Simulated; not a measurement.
# O12Mo2KBa3Nd2, r2SCAN: a self-consistent calculation at fixed positions

Program: an electronic-structure code (development build), plane waves with its own PAW datasets. The cell is a crystal's, with a point defect. It was generated, and needn't be a real material.

## Input

Lengths are in Å, energies in eV and positions fractional. Keys for the starting density, mixing and convergence are left out.

```yaml
crystal:
  lattice:
    - [-4.54507, 8.611641, 4.289322]
    - [4.437876, 0.005612, 4.170905]
    - [4.486226, 4.297767, -0.042738]
  atoms:
    - { symbol: O, position: [0.356019, 0.634663, 0.286934] }
    - { symbol: O, position: [0.852989, 0.146308, 0.286719] }
    - { symbol: O, position: [0.140552, 0.834007, 0.297922] }
    - { symbol: O, position: [0.645954, 0.333074, 0.306233] }
    - { symbol: O, position: [0.139564, 0.869504, 0.73072] }
    - { symbol: O, position: [0.623361, 0.357151, 0.723431] }
    - { symbol: O, position: [0.358108, 0.629374, 0.70168] }
    - { symbol: O, position: [0.852653, 0.127638, 0.74676] }
    - { symbol: O, position: [0.130708, 0.444433, 0.699438] }
    - { symbol: O, position: [0.641106, 0.927058, 0.704428] }
    - { symbol: O, position: [0.353642, 0.08163, 0.271569] }
    - { symbol: O, position: [0.858455, 0.596748, 0.299848] }
    - { symbol: Mo, position: [0.258309, 0.747509, 0.511234] }
    - { symbol: Mo, position: [0.759275, 0.270381, 0.492096] }
    - { symbol: K, position: [0.133812, 0.383188, 0.224888] }
    - { symbol: Ba, position: [0.633193, 0.85899, 0.254229] }
    - { symbol: Ba, position: [0.36846, 0.100915, 0.779259] }
    - { symbol: Ba, position: [0.866968, 0.608886, 0.742943] }
    - { symbol: Nd, position: [0.997635, 0.98071, 0.02075] }
    - { symbol: Nd, position: [0.486399, 0.479591, 0.011941] }
kpoints:
  mp_grid: { grid: [2, 4, 4], shift: [0.0, 0.0, 0.0] }
magnetization:
  spin_polarized: false
scf:
  occupations: { method: fermi_dirac, width: 0.1054 }
  lower_state_search: "off"
hamiltonian:
  pseudopotentials: { kind: paw }
  xc: r2scan
basis:
  ecutwfc: 500
```

## Result

- Free energy: -50901.3158 eV per cell, -2545.0658 eV per atom (its zero depends on the PAW datasets)
- Energy extrapolated to zero smearing: -50900.8713 eV per cell
- Valence electrons: 167
- k-points at the start of the run: 20
- Spin: not polarised

Electrons near each atom are the smooth valence density's integral over a sphere (radii in Å: O 0.95, Mo 1.40, K 1.40, Ba 1.40, Nd 1.40). The spheres may overlap, only waves up to 11 Å⁻¹ are summed, and the values aren't ionic charges.

| Atom | Electrons |
|---|---|
| O 1 | 5.70 |
| O 2 | 5.72 |
| O 3 | 5.72 |
| O 4 | 5.79 |
| O 5 | 5.65 |
| O 6 | 5.68 |
| O 7 | 5.93 |
| O 8 | 5.73 |
| O 9 | 5.74 |
| O 10 | 5.70 |
| O 11 | 5.82 |
| O 12 | 5.86 |
| Mo 13 | 14.41 |
| Mo 14 | 14.10 |
| K 15 | 7.83 |
| Ba 16 | 7.32 |
| Ba 17 | 7.32 |
| Ba 18 | 7.31 |
| Nd 19 | 11.54 |
| Nd 20 | 11.54 |

Long-wave Fourier components of the smooth valence density, as its integral over the cell times exp(-iG·r), in electrons:

| h k l | d, Å | Re | Im |
|---|---|---|---|
| 1 0 0 | 10.100 | -0.31 | -0.50 |
| 0 1 1 | 5.324 | 3.08 | -2.43 |
| 1 0 1 | 5.200 | 0.56 | -3.84 |
| 0 1 0 | 5.090 | -2.23 | 1.07 |
| 2 0 0 | 5.050 | -16.8 | 2.99 |
| 0 0 1 | 5.033 | -14.6 | -2.07 |
| 1 1 1 | 4.969 | -12.2 | 4.23 |
| 1 -1 0 | 4.959 | -15.1 | -1.00 |
| 1 -1 -1 | 4.488 | 38.0 | 1.37 |
| 2 0 1 | 4.300 | 38.6 | 2.07 |
| 1 1 0 | 4.221 | 37.5 | 3.90 |
| 1 0 -1 | 4.029 | 0.56 | -0.80 |
| 2 -1 0 | 4.005 | 0.00 | 0.44 |
| 2 1 1 | 3.912 | 4.13 | 0.55 |

This state isn't known to be the ground state.
